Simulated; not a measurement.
# Cr4Sc2C4, PBE: a self-consistent calculation at fixed positions

Program: an electronic-structure code (development build), plane waves with its own PAW datasets. The cell is disordered. It was generated, and needn't be a real material.

## Input

Lengths are in Å, energies in eV and positions fractional. Keys for the starting density, mixing and convergence are left out.

```yaml
crystal:
  lattice:
    - [3.895365, -3.068448, 0.196728]
    - [0.873213, 4.917729, 0.401517]
    - [-1.721661, -0.542974, 5.17091]
  atoms:
    - { symbol: Cr, position: [0.861907, 0.895555, 0.029114] }
    - { symbol: Cr, position: [0.186752, 0.21076, 0.758551] }
    - { symbol: Cr, position: [0.655812, 0.357536, 0.075908] }
    - { symbol: Cr, position: [0.224047, 0.695886, 0.934759] }
    - { symbol: Sc, position: [0.587525, 0.0388, 0.64743] }
    - { symbol: Sc, position: [0.820903, 0.638796, 0.539224] }
    - { symbol: C, position: [0.580638, 0.973305, 0.235048] }
    - { symbol: C, position: [0.205799, 0.351385, 0.127271] }
    - { symbol: C, position: [0.186214, 0.925922, 0.330347] }
    - { symbol: C, position: [0.308654, 0.302488, 0.41953] }
kpoints:
  mp_grid: { grid: [4, 4, 4], shift: [0.5, 0.0, 0.5] }
magnetization:
  spin_polarized: false
scf:
  occupations: { method: fermi_dirac }
  lower_state_search: "off"
hamiltonian:
  pseudopotentials: { kind: paw }
  xc: pbe
basis:
  ecutwfc: 420
```

## Result

- Free energy: -18777.7229 eV per cell, -1877.7723 eV per atom (its zero depends on the PAW datasets)
- Energy extrapolated to zero smearing: -18777.5503 eV per cell
- Valence electrons: 94
- k-points at the start of the run: 32
- Spin: not polarised

Electrons near each atom are the smooth valence density's integral over a sphere (radii in Å: Cr 1.40, Sc 1.40, C 1.06). The spheres may overlap, only waves up to 11 Å⁻¹ are summed, and the values aren't ionic charges.

| Atom | Electrons |
|---|---|
| Cr 1 | 14.02 |
| Cr 2 | 13.96 |
| Cr 3 | 13.62 |
| Cr 4 | 13.82 |
| Sc 5 | 10.11 |
| Sc 6 | 9.97 |
| C 7 | 3.70 |
| C 8 | 3.81 |
| C 9 | 3.77 |
| C 10 | 3.85 |

Long-wave Fourier components of the smooth valence density, as its integral over the cell times exp(-iG·r), in electrons:

| h k l | d, Å | Re | Im |
|---|---|---|---|
| 0 0 1 | 5.341 | 18.6 | 8.34 |
| 0 1 0 | 4.369 | 6.59 | -1.37 |
| 1 0 0 | 4.292 | 2.09 | 0.91 |
| 1 -1 0 | 4.266 | 5.62 | -8.46 |
| 1 0 -1 | 3.749 | -6.02 | -4.84 |
| 0 1 -1 | 3.697 | -4.20 | -0.68 |
| 1 -1 -1 | 3.408 | 3.97 | 2.21 |
| 1 -1 1 | 3.263 | -6.93 | 3.76 |
| 0 1 1 | 3.136 | 0.81 | 6.82 |
| 1 0 1 | 3.050 | 14.0 | 1.99 |
| 0 0 2 | 2.671 | 11.8 | -9.80 |
| 1 0 -2 | 2.515 | -16.6 | 7.89 |
| 1 1 0 | 2.513 | -3.10 | 10.6 |
| 1 -2 0 | 2.497 | 4.61 | 18.0 |

This state isn't known to be the ground state.
